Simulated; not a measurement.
# Hg4Se4In4, PBE: a self-consistent calculation at fixed positions

Program: an electronic-structure code (development build), plane waves with its own PAW datasets. The cell is a known structure type with other elements put in, then strained and with its atoms displaced. It was generated, and needn't be a real material.

## Input

Lengths are in Å, energies in eV and positions fractional. Keys for the starting density, mixing and convergence are left out.

```yaml
crystal:
  lattice:
    - [7.229556, -0.066121, -0.057654]
    - [-0.063296, 7.192232, -0.042767]
    - [-3.473643, -0.010146, 6.809281]
  atoms:
    - { symbol: Hg, position: [0.340894, 0.396978, 0.596694] }
    - { symbol: Hg, position: [0.653207, 0.895119, 0.896135] }
    - { symbol: Hg, position: [0.668494, 0.602709, 0.405236] }
    - { symbol: Hg, position: [0.341216, 0.110247, 0.104771] }
    - { symbol: Se, position: [0.792753, 0.368869, 0.052821] }
    - { symbol: Se, position: [0.185502, 0.869282, 0.425004] }
    - { symbol: Se, position: [0.193046, 0.614845, 0.929629] }
    - { symbol: Se, position: [0.842834, 0.144463, 0.592708] }
    - { symbol: In, position: [0.030827, 0.187299, 0.377554] }
    - { symbol: In, position: [0.980449, 0.694613, 0.115655] }
    - { symbol: In, position: [0.962503, 0.804771, 0.603176] }
    - { symbol: In, position: [0.031259, 0.313618, 0.90052] }
kpoints:
  mp_grid: { grid: [3, 3, 3], shift: [0.0, 0.5, 0.0] }
magnetization:
  spin_polarized: false
scf:
  occupations: { method: fermi_dirac }
  lower_state_search: "off"
hamiltonian:
  pseudopotentials: { kind: paw }
  xc: pbe
basis:
  ecutwfc: 420
```

## Result

- Free energy: -99519.9808 eV per cell, -8293.3317 eV per atom (its zero depends on the PAW datasets)
- Energy extrapolated to zero smearing: -99519.8611 eV per cell
- Valence electrons: 196
- k-points at the start of the run: 14
- Spin: not polarised

Electrons near each atom are the smooth valence density's integral over a sphere (radii in Å: Hg 1.40, Se 1.40, In 1.40). The spheres may overlap, only waves up to 11 Å⁻¹ are summed, and the values aren't ionic charges.

| Atom | Electrons |
|---|---|
| Hg 1 | 18.56 |
| Hg 2 | 18.52 |
| Hg 3 | 18.62 |
| Hg 4 | 18.55 |
| Se 5 | 15.06 |
| Se 6 | 15.16 |
| Se 7 | 15.14 |
| Se 8 | 15.16 |
| In 9 | 11.65 |
| In 10 | 11.64 |
| In 11 | 11.70 |
| In 12 | 11.81 |

Long-wave Fourier components of the smooth valence density, as its integral over the cell times exp(-iG·r), in electrons:

| h k l | d, Å | Re | Im |
|---|---|---|---|
| 0 1 0 | 7.191 | -2.76 | -2.00 |
| 0 0 1 | 6.781 | 1.16 | 1.09 |
| 1 0 0 | 6.413 | 28.4 | -0.97 |
| 1 0 -1 | 6.346 | 0.52 | 0.86 |
| 0 1 -1 | 4.964 | -4.02 | -1.34 |
| 0 1 1 | 4.904 | -1.07 | -4.47 |
| 1 -1 0 | 4.838 | 6.43 | -0.20 |
| 1 -1 -1 | 4.781 | -2.66 | 4.18 |
| 1 1 0 | 4.736 | -3.69 | -1.45 |
| 1 1 -1 | 4.735 | -5.45 | 1.88 |
| 1 0 1 | 3.855 | -6.46 | 0.62 |
| 1 0 -2 | 3.811 | 13.3 | 0.79 |
| 2 0 -1 | 3.614 | 0.79 | -5.80 |
| 0 2 0 | 3.595 | -14.8 | 0.20 |

This state isn't known to be the ground state.
